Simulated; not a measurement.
# Au2Li4Sb2Ga2H2Sr, r2SCAN: a self-consistent calculation at fixed positions

Program: an electronic-structure code (development build), plane waves with its own PAW datasets. The cell is a stack of two films. It was generated, and needn't be a real material.

## Input

Lengths are in Å, energies in eV and positions fractional. Keys for the starting density, mixing and convergence are left out.

```yaml
crystal:
  lattice:
    - [4.485523, 0.002461, -0.004585]
    - [2.240629, -3.89037, -0.004216]
    - [-0.013306, 0.006444, 13.061928]
  atoms:
    - { symbol: Au, position: [0.925725, 0.17491, 0.119145] }
    - { symbol: Au, position: [0.600668, 0.856811, 0.410016] }
    - { symbol: Li, position: [0.263117, 0.514161, 0.039132] }
    - { symbol: Li, position: [0.911404, 0.182943, 0.335158] }
    - { symbol: Sb, position: [0.592951, 0.859856, 0.189068] }
    - { symbol: Sb, position: [0.24155, 0.522002, 0.478136] }
    - { symbol: Li, position: [0.254695, 0.517548, 0.263629] }
    - { symbol: Li, position: [0.917444, 0.183349, 0.550236] }
    - { symbol: Ga, position: [0.363356, 0.973261, 0.890479] }
    - { symbol: Ga, position: [0.685, 0.303294, 0.907532] }
    - { symbol: H, position: [0.362713, 0.968261, 0.763115] }
    - { symbol: H, position: [0.688718, 0.289025, 0.682779] }
    - { symbol: Sr, position: [0.033841, 0.628845, 0.727546] }
kpoints:
  mp_grid: { grid: [5, 5, 2], shift: [0.5, 0.0, 0.0] }
magnetization:
  spin_polarized: false
scf:
  occupations: { method: fermi_dirac, width: 0.0237 }
  lower_state_search: "off"
hamiltonian:
  pseudopotentials: { kind: paw }
  xc: r2scan
basis:
  ecutwfc: 500
```

## Result

- Free energy: -51318.9812 eV per cell, -3947.6139 eV per atom (its zero depends on the PAW datasets)
- Energy extrapolated to zero smearing: -51318.9765 eV per cell
- Valence electrons: 118
- k-points at the start of the run: 26
- Spin: not polarised

Electrons near each atom are the smooth valence density's integral over a sphere (radii in Å: Au 1.40, Li 1.40, Sb 1.40, Ga 1.40, H 0.66, Sr 1.40). The spheres may overlap, only waves up to 11 Å⁻¹ are summed, and the values aren't ionic charges.

| Atom | Electrons |
|---|---|
| Au 1 | 17.94 |
| Au 2 | 17.97 |
| Li 3 | 2.73 |
| Li 4 | 2.77 |
| Sb 5 | 13.22 |
| Sb 6 | 13.28 |
| Li 7 | 2.79 |
| Li 8 | 2.77 |
| Ga 9 | 12.19 |
| Ga 10 | 12.04 |
| H 11 | 0.68 |
| H 12 | 0.62 |
| Sr 13 | 7.98 |

Long-wave Fourier components of the smooth valence density, as its integral over the cell times exp(-iG·r), in electrons:

| h k l | d, Å | Re | Im |
|---|---|---|---|
| 0 0 1 | 13.062 | 6.11 | -16.8 |
| 0 0 2 | 6.531 | 10.0 | 12.6 |
| 0 0 3 | 4.354 | -28.7 | -11.0 |
| 0 1 0 | 3.892 | 12.2 | 0.35 |
| 1 0 0 | 3.888 | -9.65 | 8.47 |
| 1 1 0 | 3.885 | -5.09 | -6.33 |
| 0 1 -1 | 3.731 | 7.70 | -10.2 |
| 0 1 1 | 3.729 | 17.7 | -30.9 |
| 1 0 -1 | 3.728 | -8.72 | 5.40 |
| 1 1 -1 | 3.726 | 23.2 | -24.7 |
| 1 0 1 | 3.725 | 14.1 | 11.4 |
| 1 1 1 | 3.721 | 10.9 | -10.7 |
| 0 1 -2 | 3.345 | 1.91 | -10.9 |
| 1 0 -2 | 3.343 | -7.38 | 19.6 |

This state isn't known to be the ground state.
